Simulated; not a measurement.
# BaBi2NiC5, PBE: a self-consistent calculation at fixed positions

Program: an electronic-structure code (development build), plane waves with its own PAW datasets. The cell is a known structure type with other elements put in, at an estimated volume. It was generated, and needn't be a real material.

## Input

Lengths are in Å, energies in eV and positions fractional. Keys for the starting density, mixing and convergence are left out.

```yaml
crystal:
  lattice:
    - [0.0, 6.015701, 0.0]
    - [3.897355, 0.0, 0.0]
    - [1.948678, 3.007851, -5.918426]
  atoms:
    - { symbol: Ba, position: [0.0, 0.0, 0.0] }
    - { symbol: Bi, position: [0.7025, 0.2025, 0.595] }
    - { symbol: Bi, position: [0.2975, 0.7975, 0.405] }
    - { symbol: Ni, position: [0.5, 0.5, 0.0] }
    - { symbol: C, position: [0.115, 0.354, 0.292] }
    - { symbol: C, position: [0.593, 0.354, 0.292] }
    - { symbol: C, position: [0.885, 0.646, 0.708] }
    - { symbol: C, position: [0.407, 0.646, 0.708] }
    - { symbol: C, position: [0.5, 0.0, 0.0] }
kpoints:
  mp_grid: { grid: [4, 5, 3], shift: [0.0, 0.5, 0.5] }
magnetization:
  spin_polarized: false
scf:
  occupations: { method: fermi_dirac }
  lower_state_search: "off"
hamiltonian:
  pseudopotentials: { kind: paw }
  xc: pbe
basis:
  ecutwfc: 420
```

## Result

- Free energy: -37820.3788 eV per cell, -4202.2643 eV per atom (its zero depends on the PAW datasets)
- Energy extrapolated to zero smearing: -37820.2606 eV per cell
- Valence electrons: 78
- k-points at the start of the run: 31
- Spin: not polarised

Electrons near each atom are the smooth valence density's integral over a sphere (radii in Å: Ba 1.40, Bi 1.40, Ni 1.38, C 1.06). The spheres may overlap, only waves up to 11 Å⁻¹ are summed, and the values aren't ionic charges.

| Atom | Electrons |
|---|---|
| Ba 1 | 7.41 |
| Bi 2 | 12.88 |
| Bi 3 | 12.88 |
| Ni 4 | 18.08 |
| C 5 | 3.44 |
| C 6 | 3.44 |
| C 7 | 3.44 |
| C 8 | 3.44 |
| C 9 | 3.63 |

Long-wave Fourier components of the smooth valence density, as its integral over the cell times exp(-iG·r), in electrons:

| h k l | d, Å | Re | Im |
|---|---|---|---|
| 0 0 1 | 5.918 | 3.31 | 0.00 |
| 1 0 1 | 5.363 | -20.4 | 0.00 |
| 1 0 0 | 5.363 | -20.4 | 0.00 |
| 0 1 1 | 3.702 | -8.51 | 0.00 |
| 0 1 0 | 3.702 | -8.51 | 0.00 |
| 1 0 2 | 3.299 | 1.51 | 0.00 |
| 1 0 -1 | 3.299 | 1.51 | 0.00 |
| 1 -1 0 | 3.271 | -0.99 | 0.00 |
| 1 1 1 | 3.271 | -1.00 | 0.00 |
| 2 0 1 | 3.008 | 25.6 | 0.00 |
| 0 0 2 | 2.959 | 17.0 | 0.00 |
| 1 1 0 | 2.863 | 26.3 | 0.00 |
| 1 1 2 | 2.863 | 26.3 | 0.00 |
| 1 -1 1 | 2.863 | 26.3 | 0.00 |

This state isn't known to be the ground state.
